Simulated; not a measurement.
# Ba4N2, r2SCAN: a self-consistent calculation at fixed positions

Program: an electronic-structure code (development build), plane waves with its own PAW datasets. The cell is strained, with displaced atoms. It was generated, and needn't be a real material.

## Input

Lengths are in Å, energies in eV and positions fractional. Keys for the starting density, mixing and convergence are left out.

```yaml
crystal:
  lattice:
    - [5.997806, 3.6328, -0.023488]
    - [-1.959847, 3.564519, -0.021843]
    - [1.997743, 1.163258, 7.808859]
  atoms:
    - { symbol: Ba, position: [0.242901, 0.519214, 0.794885] }
    - { symbol: Ba, position: [0.732041, 0.99985, 0.822493] }
    - { symbol: Ba, position: [0.26544, 0.00504, 0.209257] }
    - { symbol: Ba, position: [0.782341, 0.52069, 0.196825] }
    - { symbol: "N", position: [0.992733, 0.998315, 0.999862] }
    - { symbol: "N", position: [0.495815, 0.491747, 0.996186] }
kpoints:
  mp_grid: { grid: [3, 5, 3], shift: [0.5, 0.5, 0.0] }
magnetization:
  spin_polarized: false
scf:
  occupations: { method: gaussian, width: 0.054 }
  lower_state_search: "off"
hamiltonian:
  pseudopotentials: { kind: paw }
  xc: r2scan
basis:
  ecutwfc: 500
```

## Result

- Free energy: -24630.8301 eV per cell, -4105.1384 eV per atom (its zero depends on the PAW datasets)
- Energy extrapolated to zero smearing: -24630.8287 eV per cell
- Valence electrons: 50
- k-points at the start of the run: 23
- Spin: not polarised

Electrons near each atom are the smooth valence density's integral over a sphere (radii in Å: Ba 1.40, N 1.02). The spheres may overlap, only waves up to 11 Å⁻¹ are summed, and the values aren't ionic charges.

| Atom | Electrons |
|---|---|
| Ba 1 | 7.38 |
| Ba 2 | 7.43 |
| Ba 3 | 7.37 |
| Ba 4 | 7.40 |
| N 5 | 4.66 |
| N 6 | 4.64 |

Long-wave Fourier components of the smooth valence density, as its integral over the cell times exp(-iG·r), in electrons:

| h k l | d, Å | Re | Im |
|---|---|---|---|
| 0 0 1 | 7.816 | 20.6 | -0.29 |
| 1 0 0 | 6.724 | 0.28 | -0.03 |
| 1 0 1 | 5.998 | 0.22 | 0.52 |
| 1 0 -1 | 4.510 | -0.14 | 2.43 |
| 0 1 0 | 4.064 | 0.10 | 0.97 |
| 0 0 2 | 3.908 | -6.66 | 1.31 |
| 1 0 2 | 3.886 | -0.86 | 0.78 |
| 0 1 -1 | 3.621 | 0.55 | 0.62 |
| 0 1 1 | 3.591 | 0.32 | -0.31 |
| 1 1 0 | 3.546 | 6.01 | 0.85 |
| 2 0 1 | 3.461 | 6.33 | 0.85 |
| 1 -1 0 | 3.414 | 6.29 | 0.00 |
| 1 1 1 | 3.413 | -8.52 | 2.97 |
| 2 0 0 | 3.362 | -8.27 | 1.71 |

This state isn't known to be the ground state.
